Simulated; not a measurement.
# O6Li6Pd, a composed functional: a self-consistent calculation at fixed positions

Program: an electronic-structure code (development build), plane waves with its own PAW datasets. The cell is a known structure type with other elements put in, at an estimated volume. It was generated, and needn't be a real material.

## Input

Lengths are in Å, energies in eV and positions fractional. Keys for the starting density, mixing and convergence are left out.

```yaml
crystal:
  lattice:
    - [3.77145225, 2.17745057, 2.21096573]
    - [-3.77145225, 2.17745057, 2.21096573]
    - [0.0, -4.35490114, 2.21096573]
  atoms:
    - { symbol: O, position: [0.9366, 0.2212, 0.3198] }
    - { symbol: O, position: [0.3198, 0.9366, 0.2212] }
    - { symbol: O, position: [0.2212, 0.3198, 0.9366] }
    - { symbol: O, position: [0.0634, 0.7788, 0.6802] }
    - { symbol: O, position: [0.6802, 0.0634, 0.7788] }
    - { symbol: O, position: [0.7788, 0.6802, 0.0634] }
    - { symbol: Li, position: [0.5912, 0.2941, 0.0876] }
    - { symbol: Li, position: [0.0876, 0.5912, 0.2941] }
    - { symbol: Li, position: [0.2941, 0.0876, 0.5912] }
    - { symbol: Li, position: [0.4088, 0.7059, 0.9124] }
    - { symbol: Li, position: [0.9124, 0.4088, 0.7059] }
    - { symbol: Li, position: [0.7059, 0.9124, 0.4088] }
    - { symbol: Pd, position: [0.0, 0.0, 0.0] }
kpoints:
  mp_grid: { grid: [4, 4, 4], shift: [0.0, 0.0, 0.0] }
magnetization:
  spin_polarized: false
scf:
  occupations: { method: cold, width: 0.2247 }
  lower_state_search: "off"
hamiltonian:
  pseudopotentials: { kind: paw }
  xc: { exchange: b88, correlation: lda }
basis:
  ecutwfc: 420
```

## Result

- Free energy: -11748.6216 eV per cell, -903.7401 eV per atom (its zero depends on the PAW datasets)
- Energy extrapolated to zero smearing: -11748.6156 eV per cell
- Valence electrons: 72
- k-points at the start of the run: 14
- Spin: not polarised

Electrons near each atom are the smooth valence density's integral over a sphere (radii in Å: O 0.95, Li 1.40, Pd 1.40). The spheres may overlap, only waves up to 11 Å⁻¹ are summed, and the values aren't ionic charges.

| Atom | Electrons |
|---|---|
| O 1 | 5.81 |
| O 2 | 5.81 |
| O 3 | 5.81 |
| O 4 | 5.81 |
| O 5 | 5.81 |
| O 6 | 5.81 |
| Li 7 | 4.15 |
| Li 8 | 4.15 |
| Li 9 | 4.15 |
| Li 10 | 4.15 |
| Li 11 | 4.15 |
| Li 12 | 4.15 |
| Pd 13 | 19.39 |

Long-wave Fourier components of the smooth valence density, as its integral over the cell times exp(-iG·r), in electrons:

| h k l | d, Å | Re | Im |
|---|---|---|---|
| 0 0 1 | 4.654 | 20.7 | 0.00 |
| 0 1 0 | 4.654 | 20.7 | 0.00 |
| 1 0 0 | 4.654 | 20.7 | 0.00 |
| 0 1 -1 | 3.772 | 7.12 | 0.00 |
| 1 -1 0 | 3.772 | 7.12 | 0.00 |
| 1 0 -1 | 3.772 | 7.12 | 0.00 |
| 0 1 1 | 2.957 | 5.28 | 0.00 |
| 1 0 1 | 2.957 | 5.28 | 0.00 |
| 1 1 0 | 2.957 | 5.28 | 0.00 |
| 1 1 -1 | 2.930 | 16.8 | 0.00 |
| 1 -1 1 | 2.930 | 16.8 | 0.00 |
| 1 -1 -1 | 2.930 | 16.8 | 0.00 |
| 0 0 2 | 2.327 | 2.43 | 0.00 |
| 0 2 0 | 2.327 | 2.43 | 0.00 |

This state isn't known to be the ground state.
